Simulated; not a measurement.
# Ge4Ru2Tb2, a composed functional: a self-consistent calculation at fixed positions

Program: an electronic-structure code (development build), plane waves with its own PAW datasets. The cell is a known structure type with other elements put in, at an estimated volume. It was generated, and needn't be a real material.

## Input

Lengths are in Å, energies in eV and positions fractional. Keys for the starting density, mixing and convergence are left out.

```yaml
crystal:
  lattice:
    - [4.114055, 0.0, 0.0]
    - [2.057027, -8.314904, 0.0]
    - [0.0, 0.0, -4.050746]
  atoms:
    - { symbol: Ge, position: [0.7502, 0.4996, 0.75] }
    - { symbol: Ge, position: [0.2498, 0.5004, 0.25] }
    - { symbol: Ru, position: [0.3246, 0.3508, 0.75] }
    - { symbol: Ru, position: [0.6754, 0.6492, 0.25] }
    - { symbol: Tb, position: [0.1054, 0.7892, 0.75] }
    - { symbol: Tb, position: [0.8946, 0.2108, 0.25] }
    - { symbol: Ge, position: [0.4478, 0.1044, 0.75] }
    - { symbol: Ge, position: [0.5522, 0.8956, 0.25] }
kpoints:
  mp_grid: { grid: [5, 2, 5], shift: [0.5, 0.5, 0.5] }
magnetization:
  spin_polarized: false
scf:
  occupations: { method: fermi_dirac }
  lower_state_search: "off"
hamiltonian:
  pseudopotentials: { kind: paw }
  xc:
    exchange: { pbe: { weight: 1.0, kappa: 0.808, mu: 0.1501 } }
    correlation: pbe
basis:
  ecutwfc: 420
```

## Result

- Free energy: -48410.5297 eV per cell, -6051.3162 eV per atom (its zero depends on the PAW datasets)
- Energy extrapolated to zero smearing: -48409.7125 eV per cell
- Valence electrons: 126
- k-points at the start of the run: 15
- Spin: not polarised

Electrons near each atom are the smooth valence density's integral over a sphere (radii in Å: Ge 1.40, Ru 1.40, Tb 1.40). The spheres may overlap, only waves up to 11 Å⁻¹ are summed, and the values aren't ionic charges.

| Atom | Electrons |
|---|---|
| Ge 1 | 13.57 |
| Ge 2 | 13.57 |
| Ru 3 | 15.96 |
| Ru 4 | 15.96 |
| Tb 5 | 16.93 |
| Tb 6 | 16.93 |
| Ge 7 | 13.64 |
| Ge 8 | 13.64 |

Long-wave Fourier components of the smooth valence density, as its integral over the cell times exp(-iG·r), in electrons:

| h k l | d, Å | Re | Im |
|---|---|---|---|
| 0 1 0 | 8.315 | -14.6 | 0.00 |
| 0 2 0 | 4.157 | -4.29 | 0.00 |
| 1 0 0 | 3.994 | -9.78 | 0.00 |
| 1 1 0 | 3.994 | -9.78 | 0.00 |
| 0 1 1 | 3.642 | 5.66 | 0.00 |
| 0 1 -1 | 3.642 | -5.66 | 0.00 |
| 1 -1 0 | 3.304 | -0.58 | 0.00 |
| 1 2 0 | 3.304 | -0.58 | 0.00 |
| 0 2 1 | 2.901 | -10.4 | 0.00 |
| 0 2 -1 | 2.901 | 10.4 | 0.00 |
| 1 0 1 | 2.844 | 17.4 | 0.00 |
| 1 0 -1 | 2.844 | -17.4 | 0.00 |
| 1 1 1 | 2.844 | -17.4 | 0.00 |
| 1 1 -1 | 2.844 | 17.4 | 0.00 |

This state isn't known to be the ground state.
